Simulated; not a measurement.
# Er2Cs2Se6Zn2S, PBE: a self-consistent calculation at fixed positions

Program: an electronic-structure code (development build), plane waves with its own PAW datasets. The cell is a crystal's, with a point defect. It was generated, and needn't be a real material.

## Input

Lengths are in Å, energies in eV and positions fractional. Keys for the starting density, mixing and convergence are left out.

```yaml
crystal:
  lattice:
    - [4.260642, -3.0e-05, 1.5e-05]
    - [2.130379, -8.184617, 3.1e-05]
    - [-4.0e-05, 3.2e-05, -11.237027]
  atoms:
    - { symbol: Er, position: [0.999381, 0.991496, 0.995968] }
    - { symbol: Er, position: [0.998636, 0.997683, 0.498848] }
    - { symbol: Cs, position: [0.741743, 0.510049, 0.75009] }
    - { symbol: Cs, position: [0.257179, 0.477677, 0.253334] }
    - { symbol: Se, position: [0.384754, 0.2387, 0.946583] }
    - { symbol: Se, position: [0.610837, 0.766905, 0.436842] }
    - { symbol: Se, position: [0.622759, 0.760643, 0.051374] }
    - { symbol: Se, position: [0.383715, 0.23414, 0.557201] }
    - { symbol: Se, position: [0.066215, 0.892551, 0.750818] }
    - { symbol: Se, position: [0.936348, 0.11343, 0.246403] }
    - { symbol: Zn, position: [0.465241, 0.079246, 0.75207] }
    - { symbol: Zn, position: [0.549966, 0.923404, 0.242994] }
    - { symbol: S, position: [0.115784, 0.678993, 0.517653] }
kpoints:
  mp_grid: { grid: [5, 3, 2], shift: [0.0, 0.5, 0.5] }
magnetization:
  spin_polarized: false
scf:
  occupations: { method: fermi_dirac }
  lower_state_search: "off"
hamiltonian:
  pseudopotentials: { kind: paw }
  xc: pbe
basis:
  ecutwfc: 420
```

## Result

- Free energy: -75882.6356 eV per cell, -5837.1258 eV per atom (its zero depends on the PAW datasets)
- Energy extrapolated to zero smearing: -75882.0293 eV per cell
- Valence electrons: 188
- k-points at the start of the run: 15
- Spin: not polarised

Electrons near each atom are the smooth valence density's integral over a sphere (radii in Å: Er 1.40, Cs 1.40, Se 1.40, Zn 1.40, S 1.32). The spheres may overlap, only waves up to 11 Å⁻¹ are summed, and the values aren't ionic charges.

| Atom | Electrons |
|---|---|
| Er 1 | 19.87 |
| Er 2 | 19.97 |
| Cs 3 | 6.69 |
| Cs 4 | 6.68 |
| Se 5 | 14.99 |
| Se 6 | 15.13 |
| Se 7 | 15.02 |
| Se 8 | 15.02 |
| Se 9 | 15.06 |
| Se 10 | 15.02 |
| Zn 11 | 11.18 |
| Zn 12 | 11.17 |
| S 13 | 5.33 |

Long-wave Fourier components of the smooth valence density, as its integral over the cell times exp(-iG·r), in electrons:

| h k l | d, Å | Re | Im |
|---|---|---|---|
| 0 0 1 | 11.237 | -4.08 | 0.76 |
| 0 1 0 | 8.185 | 71.9 | 4.87 |
| 0 1 -1 | 6.616 | -7.60 | -3.64 |
| 0 1 1 | 6.616 | 12.1 | -3.01 |
| 0 0 2 | 5.619 | 23.7 | 0.24 |
| 0 1 -2 | 4.632 | 10.7 | 4.67 |
| 0 1 2 | 4.632 | 8.86 | 5.83 |
| 1 1 0 | 4.123 | 3.11 | 5.80 |
| 1 0 0 | 4.123 | 3.35 | -1.69 |
| 0 2 0 | 4.092 | 5.69 | -0.27 |
| 1 1 -1 | 3.871 | 13.0 | -4.23 |
| 1 1 1 | 3.871 | -16.3 | -1.37 |
| 1 0 -1 | 3.871 | -20.7 | 3.15 |
| 1 0 1 | 3.871 | 15.0 | 4.04 |

This state isn't known to be the ground state.
